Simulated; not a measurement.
# Pd2Bi4, PBE: a self-consistent calculation at fixed positions

Program: an electronic-structure code (development build), plane waves with its own PAW datasets. The cell is a known structure type with other elements put in, at an estimated volume. It was generated, and needn't be a real material.

## Input

Lengths are in Å, energies in eV and positions fractional. Keys for the starting density, mixing and convergence are left out.

```yaml
crystal:
  lattice:
    - [7.124438, 0.0, 0.0]
    - [0.0, 6.64388, 0.0]
    - [0.0, 0.0, 3.350107]
  atoms:
    - { symbol: Pd, position: [0.0, 0.0, 0.0] }
    - { symbol: Pd, position: [0.5, 0.5, 0.5] }
    - { symbol: Bi, position: [0.625, 0.17, 0.0] }
    - { symbol: Bi, position: [0.375, 0.83, 0.0] }
    - { symbol: Bi, position: [0.125, 0.33, 0.5] }
    - { symbol: Bi, position: [0.875, 0.67, 0.5] }
kpoints:
  mp_grid: { grid: [3, 3, 5], shift: [0.5, 0.0, 0.0] }
magnetization:
  spin_polarized: false
scf:
  occupations: { method: methfessel_paxton, width: 0.2093 }
  lower_state_search: "off"
hamiltonian:
  pseudopotentials: { kind: paw }
  xc: pbe
basis:
  ecutwfc: 420
```

## Result

- Free energy: -63532.4784 eV per cell, -10588.7464 eV per atom (its zero depends on the PAW datasets)
- Energy extrapolated to zero smearing: -63532.4818 eV per cell
- Valence electrons: 96
- k-points at the start of the run: 12
- Spin: not polarised

Electrons near each atom are the smooth valence density's integral over a sphere (radii in Å: Pd 1.40, Bi 1.40). The spheres may overlap, only waves up to 11 Å⁻¹ are summed, and the values aren't ionic charges.

| Atom | Electrons |
|---|---|
| Pd 1 | 17.21 |
| Pd 2 | 17.21 |
| Bi 3 | 12.84 |
| Bi 4 | 12.84 |
| Bi 5 | 12.84 |
| Bi 6 | 12.84 |

Long-wave Fourier components of the smooth valence density, as the integral over the cell of the density times exp(-iG·r), in electrons:

| h k l | d, Å | Re | Im |
|---|---|---|---|
| 1 1 0 | 4.859 | 14.8 | 0.00 |
| 1 -1 0 | 4.859 | 14.8 | 0.00 |
| 2 0 0 | 3.562 | 26.2 | 0.00 |
| 0 2 0 | 3.322 | 6.47 | 0.00 |
| 2 1 0 | 3.139 | -28.9 | 0.00 |
| 2 -1 0 | 3.139 | 28.9 | 0.00 |
| 1 0 1 | 3.032 | 0.96 | 0.00 |
| 1 0 -1 | 3.032 | 0.96 | 0.00 |
| 1 2 0 | 3.011 | 18.9 | 0.00 |
| 1 -2 0 | 3.011 | -18.9 | 0.00 |
| 0 1 1 | 2.991 | 38.4 | 0.00 |
| 0 1 -1 | 2.991 | 38.4 | 0.00 |
| 1 1 1 | 2.758 | 17.7 | 0.00 |
| 1 1 -1 | 2.758 | 17.7 | 0.00 |

This state isn't known to be the ground state.
